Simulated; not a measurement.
# Tl, HSE06: a self-consistent calculation at fixed positions

Program: an electronic-structure code (development build), plane waves with its own PAW datasets. The cell is a known structure type with other elements put in, at an estimated volume. It was generated, and needn't be a real material.

## Input

Lengths are in Å, energies in eV and positions fractional. Keys for the starting density, mixing and convergence are left out.

```yaml
crystal:
  lattice:
    - [0.0, 2.321747, 2.321747]
    - [2.321747, 0.0, 2.321747]
    - [2.321747, 2.321747, 0.0]
  atoms:
    - { symbol: Tl, position: [0.0, 0.0, 0.0] }
kpoints:
  mp_grid: { grid: [4, 4, 4], shift: [0, 0, 0] }
magnetization:
  spin_polarized: false
scf:
  occupations: { method: fermi_dirac, width: 0.0274 }
hamiltonian:
  pseudopotentials: { kind: paw }
  xc: hse06
basis:
  ecutwfc: 420
```

## Result

The hybrid ran on the mesh above. Its free energy and density were then corrected to a 7×7×7 mesh, by adding the change that a PBE run showed between the two meshes.

- Free energy: -11447.4483 eV per cell, -11447.4483 eV per atom (its zero depends on the PAW datasets)
- Valence electrons: 13
- k-points at the start of the run: 8
- Spin: not polarised

Electrons near each atom are the smooth valence density's integral over a sphere (radii in Å: Tl 1.40). The spheres may overlap, only waves up to 11 Å⁻¹ are summed, and the values aren't ionic charges.

| Atom | Electrons |
|---|---|
| Tl 1 | 11.33 |

Long-wave Fourier components of the smooth valence density, as its integral over the cell times exp(-iG·r), in electrons:

| h k l | d, Å | Re | Im |
|---|---|---|---|
| 0 0 1 | 2.681 | 6.05 | 0.00 |
| 0 1 0 | 2.681 | 6.05 | 0.00 |
| 1 0 0 | 2.681 | 6.05 | 0.00 |
| 1 1 1 | 2.681 | 6.05 | 0.00 |
| 0 1 1 | 2.322 | 4.94 | 0.00 |
| 1 0 1 | 2.322 | 4.94 | 0.00 |
| 1 1 0 | 2.322 | 4.94 | 0.00 |
| 0 1 -1 | 1.642 | 2.46 | 0.00 |
| 1 0 -1 | 1.642 | 2.46 | 0.00 |
| 1 1 2 | 1.642 | 2.46 | 0.00 |
| 1 2 1 | 1.642 | 2.46 | 0.00 |
| 1 -1 0 | 1.642 | 2.46 | 0.00 |
| 2 1 1 | 1.642 | 2.46 | 0.00 |
| 1 1 -1 | 1.400 | 1.54 | 0.00 |

This state isn't known to be the ground state.
